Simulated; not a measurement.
# I2Fe2, PBE with spin-orbit coupling: a self-consistent calculation at fixed positions

Program: an electronic-structure code (development build), plane waves with its own PAW datasets. The cell is a known structure type with other elements put in, at an estimated volume. It was generated, and needn't be a real material.

## Input

Lengths are in Å, energies in eV and positions fractional. Keys for the starting density, mixing and convergence are left out.

```yaml
crystal:
  lattice:
    - [4.33809785, 0.0, 0.0]
    - [-2.16904892, 3.75690363, 0.0]
    - [0.0, 0.0, 7.13622097]
  atoms:
    - { symbol: I, position: [0.3333, 0.6667, 0.0] }
    - { symbol: I, position: [0.6666, 0.3333, 0.5] }
    - { symbol: Fe, position: [0.3333, 0.6667, 0.375], spin: 4, spin_axis: [0.0, 0.0, 1.0] }
    - { symbol: Fe, position: [0.6666, 0.3333, 0.875], spin: 4, spin_axis: [0.0, 0.0, 1.0] }
kpoints:
  mp_grid: { grid: [5, 5, 3], shift: [0.0, 0.0, 0.5] }
magnetization:
  noncollinear: true
  spin_orbit: true
scf:
  occupations: { method: fermi_dirac }
hamiltonian:
  pseudopotentials: { kind: paw_fr }
  xc: pbe
basis:
  ecutwfc: 420
```

## Result

- Free energy: -23991.1797 eV per cell, -5997.7949 eV per atom (its zero depends on the PAW datasets)
- Energy extrapolated to zero smearing: -23991.1081 eV per cell
- Valence electrons: 66
- k-points at the start of the run: 22
- Spin: spinor wavefunctions
- Total spin moment of the cell: about (0.0, 0.0, 6.0) μB

Electrons near each atom are the smooth valence density's integral over a sphere (radii in Å: I 1.40, Fe 1.40). The spheres may overlap, only waves up to 11 Å⁻¹ are summed, and the values aren't ionic charges. The spin moments are the program's own, under a smooth weight round each atom that overlaps its neighbours', so an atom can show some of a neighbour's spin and they needn't add up to the total.

| Atom | Electrons | Spin moment (x, y, z), μB |
|---|---|---|
| I 1 | 15.19 | 0.00, 0.00, 0.06 |
| I 2 | 15.19 | 0.00, 0.00, 0.06 |
| Fe 3 | 15.31 | 0.00, 0.00, 2.60 |
| Fe 4 | 15.31 | 0.00, 0.00, 2.60 |

Long-wave Fourier components of the smooth valence density, as its integral over the cell times exp(-iG·r), in electrons:

| h k l | d, Å | Re | Im |
|---|---|---|---|
| 0 1 0 | 3.757 | -24.6 | 0.00 |
| 1 0 0 | 3.757 | -24.7 | -0.01 |
| 1 -1 0 | 3.757 | -24.7 | -0.01 |
| 0 0 2 | 3.568 | 23.1 | 24.9 |
| 0 1 1 | 3.324 | 14.8 | 4.20 |
| 0 1 -1 | 3.324 | -14.8 | 4.20 |
| 1 -1 1 | 3.324 | 14.8 | 4.20 |
| 1 -1 -1 | 3.324 | -14.8 | 4.20 |
| 1 0 1 | 3.324 | -14.8 | -4.20 |
| 1 0 -1 | 3.324 | 14.8 | -4.20 |
| 0 1 2 | 2.587 | -8.74 | -10.5 |
| 0 1 -2 | 2.587 | -8.74 | 10.5 |
| 1 0 2 | 2.587 | -8.74 | -10.5 |
| 1 0 -2 | 2.587 | -8.74 | 10.5 |

This state isn't known to be the ground state.
